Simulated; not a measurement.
# F6IPd, a composed functional: a self-consistent calculation at fixed positions

Program: an electronic-structure code (development build), plane waves with its own PAW datasets. The cell is a known structure type with other elements put in, at an estimated volume. It was generated, and needn't be a real material.

## Input

Lengths are in Å, energies in eV and positions fractional. Keys for the starting density, mixing and convergence are left out.

```yaml
crystal:
  lattice:
    - [5.420632, 0.0, 0.0]
    - [-2.710316, 4.694406, 0.0]
    - [-2.710316, 1.564802, 5.118304]
  atoms:
    - { symbol: F, position: [0.25, 0.083, 0.751] }
    - { symbol: F, position: [0.917, 0.416, 0.751] }
    - { symbol: F, position: [0.584, 0.75, 0.751] }
    - { symbol: F, position: [0.75, 0.917, 0.249] }
    - { symbol: F, position: [0.083, 0.584, 0.249] }
    - { symbol: F, position: [0.416, 0.25, 0.249] }
    - { symbol: I, position: [0.5, 0.5, 0.5] }
    - { symbol: Pd, position: [0.0, 0.0, 0.0] }
kpoints:
  mp_grid: { grid: [4, 4, 4], shift: [0.0, 0.0, 0.0] }
magnetization:
  spin_polarized: false
scf:
  occupations: { method: fermi_dirac }
  lower_state_search: "off"
hamiltonian:
  pseudopotentials: { kind: paw }
  xc: { exchange: r2scan, correlation: pbe }
basis:
  ecutwfc: 500
```

## Result

- Free energy: -19362.6473 eV per cell, -2420.3309 eV per atom (its zero depends on the PAW datasets)
- Energy extrapolated to zero smearing: -19362.5852 eV per cell
- Valence electrons: 77
- k-points at the start of the run: 14
- Spin: not polarised

Electrons near each atom are the smooth valence density's integral over a sphere (radii in Å: F 0.96, I 1.40, Pd 1.40). The spheres may overlap, only waves up to 11 Å⁻¹ are summed, and the values aren't ionic charges.

| Atom | Electrons |
|---|---|
| F 1 | 6.65 |
| F 2 | 6.65 |
| F 3 | 6.65 |
| F 4 | 6.65 |
| F 5 | 6.65 |
| F 6 | 6.65 |
| I 7 | 14.54 |
| Pd 8 | 16.85 |

Long-wave Fourier components of the smooth valence density, as its integral over the cell times exp(-iG·r), in electrons:

| h k l | d, Å | Re | Im |
|---|---|---|---|
| 0 0 1 | 5.118 | 1.99 | 0.00 |
| 0 1 0 | 4.489 | 1.88 | 0.00 |
| 1 0 0 | 4.489 | 1.88 | 0.00 |
| 1 -1 -1 | 4.489 | 1.88 | 0.00 |
| 0 1 1 | 4.005 | 25.5 | 0.00 |
| 1 0 -1 | 4.005 | 25.5 | 0.00 |
| 1 -1 0 | 4.005 | 25.5 | 0.00 |
| 0 1 -1 | 2.972 | 21.1 | 0.00 |
| 1 0 1 | 2.972 | 21.1 | 0.00 |
| 1 -1 -2 | 2.972 | 21.1 | 0.00 |
| 1 1 0 | 2.710 | 4.25 | 0.00 |
| 1 -2 -1 | 2.710 | 4.25 | 0.00 |
| 2 -1 -1 | 2.710 | 4.25 | 0.00 |
| 0 1 2 | 2.570 | 1.53 | 0.00 |

This state isn't known to be the ground state.
